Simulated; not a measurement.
# CrO2H, r2SCAN: a self-consistent calculation at fixed positions

Program: an electronic-structure code (development build), plane waves with its own PAW datasets. The cell matches entry 9012133 of the Crystallography Open Database, at 0.981 times its volume per atom.

## Input

Lengths are in Å, energies in eV and positions fractional. Keys for the starting density, mixing and convergence are left out.

```yaml
crystal:
  lattice:
    - [1.48275741, 0.85607508, 4.46399888]
    - [-1.48275741, 0.85607508, 4.46399888]
    - [0.0, -1.71214022, 4.46399888]
  atoms:
    - { symbol: Cr, position: [0.0, 0.0, 0.0] }
    - { symbol: O, position: [0.6, 0.6, 0.6] }
    - { symbol: O, position: [0.4091, 0.4091, 0.4091] }
    - { symbol: H, position: [0.4868, 0.4868, 0.4868] }
kpoints:
  mp_grid: { grid: [7, 7, 7], shift: [0.5, 0.5, 0.5] }
magnetization:
  spin_polarized: false
scf:
  occupations: { method: fermi_dirac }
  lower_state_search: "off"
hamiltonian:
  pseudopotentials: { kind: paw }
  xc: r2scan
basis:
  ecutwfc: 500
```

## Result

- Free energy: -4536.0018 eV per cell, -1134.0004 eV per atom (its zero depends on the PAW datasets)
- Energy extrapolated to zero smearing: -4535.9235 eV per cell
- Valence electrons: 27
- k-points at the start of the run: 44
- Spin: not polarised

Electrons near each atom are the smooth valence density's integral over a sphere (radii in Å: Cr 1.40, O 0.95, H 0.66). The spheres may overlap, only waves up to 11 Å⁻¹ are summed, and the values aren't ionic charges.

| Atom | Electrons |
|---|---|
| Cr 1 | 14.37 |
| O 2 | 5.80 |
| O 3 | 5.93 |
| H 4 | 0.90 |

Long-wave Fourier components of the smooth valence density, as the integral over the cell of the density times exp(-iG·r), in electrons:

| h k l | d, Å | Re | Im |
|---|---|---|---|
| 1 1 1 | 4.464 | 13.0 | -0.35 |
| 0 1 0 | 2.522 | 1.30 | 0.16 |
| 1 0 0 | 2.522 | 1.30 | 0.16 |
| 0 0 1 | 2.522 | 1.30 | 0.16 |
| 0 1 1 | 2.398 | 11.0 | -0.09 |
| 1 0 1 | 2.398 | 11.0 | -0.09 |
| 1 1 0 | 2.398 | 11.0 | -0.09 |
| 2 2 2 | 2.232 | 1.45 | 1.23 |
| 1 2 1 | 2.038 | 2.50 | 0.67 |
| 2 1 1 | 2.038 | 2.50 | 0.67 |
| 1 1 2 | 2.038 | 2.50 | 0.67 |
| 2 1 2 | 1.854 | 11.1 | -0.92 |
| 1 2 2 | 1.854 | 11.1 | -0.92 |
| 2 2 1 | 1.854 | 11.1 | -0.92 |

This state isn't known to be the ground state. Spin polarisation was switched off, and a magnetic state may lie much lower.
